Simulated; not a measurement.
# FeO3Ba, PBE with spin-orbit coupling: a self-consistent calculation at fixed positions

Program: an electronic-structure code (development build), plane waves with its own PAW datasets. The cell matches entry 4124844 of the Crystallography Open Database, at 1.004 times its volume per atom.

## Input

Lengths are in Å, energies in eV and positions fractional. Keys for the starting density, mixing and convergence are left out.

```yaml
crystal:
  lattice:
    - [4.02607692, 0.0, 0.0]
    - [0.0, 4.02607692, 0.0]
    - [0.0, 0.0, 4.02607692]
  atoms:
    - { symbol: Fe, position: [0.5, 0.5, 0.5], spin: 4, spin_axis: [0.47792, 0.67044, 0.56755] }
    - { symbol: O, position: [0.5, 0.5, 0.0] }
    - { symbol: O, position: [0.0, 0.5, 0.5] }
    - { symbol: O, position: [0.5, 0.0, 0.5] }
    - { symbol: Ba, position: [0.0, 0.0, 0.0] }
kpoints:
  mp_grid: { grid: [5, 5, 5], shift: [0.0, 0.0, 0.0] }
magnetization:
  noncollinear: true
  spin_orbit: true
scf:
  occupations: { method: fermi_dirac }
hamiltonian:
  pseudopotentials: { kind: paw_fr }
  xc: pbe
basis:
  ecutwfc: 420
```

## Result

- Free energy: -12139.3575 eV per cell, -2427.8715 eV per atom (its zero depends on the PAW datasets)
- Energy extrapolated to zero smearing: -12139.3322 eV per cell
- Valence electrons: 44
- k-points at the start of the run: 63
- Spin: spinor wavefunctions
- Total spin moment of the cell: about (1.8, 2.5, 2.1) μB

Electrons near each atom are the smooth valence density's integral over a sphere (radii in Å: Fe 1.40, O 0.95, Ba 1.40). The spheres may overlap, only waves up to 11 Å⁻¹ are summed, and the values aren't ionic charges. The spin moments are the program's own, under a smooth weight round each atom that overlaps its neighbours', so an atom can show some of a neighbour's spin and they needn't add up to the total.

| Atom | Electrons | Spin moment (x, y, z), μB |
|---|---|---|
| Fe 1 | 15.88 | 1.43, 2.00, 1.70 |
| O 2 | 5.60 | 0.18, 0.25, 0.21 |
| O 3 | 5.60 | 0.18, 0.25, 0.21 |
| O 4 | 5.60 | 0.18, 0.25, 0.21 |
| Ba 5 | 7.41 | 0.01, 0.01, 0.01 |

Long-wave Fourier components of the smooth valence density, as its integral over the cell times exp(-iG·r), in electrons:

| h k l | d, Å | Re | Im |
|---|---|---|---|
| 0 0 1 | 4.026 | -12.6 | 0.00 |
| 0 1 0 | 4.026 | -12.6 | 0.00 |
| 1 0 0 | 4.026 | -12.6 | 0.00 |
| 0 1 1 | 2.847 | 9.61 | 0.00 |
| 0 1 -1 | 2.847 | 9.61 | 0.00 |
| 1 0 1 | 2.847 | 9.61 | 0.00 |
| 1 0 -1 | 2.847 | 9.61 | 0.00 |
| 1 1 0 | 2.847 | 9.61 | 0.00 |
| 1 -1 0 | 2.847 | 9.61 | 0.00 |
| 1 1 1 | 2.325 | 3.18 | 0.00 |
| 1 1 -1 | 2.325 | 3.18 | 0.00 |
| 1 -1 1 | 2.325 | 3.18 | 0.00 |
| 1 -1 -1 | 2.325 | 3.18 | 0.00 |
| 0 0 2 | 2.013 | 18.4 | 0.00 |

This state isn't known to be the ground state.
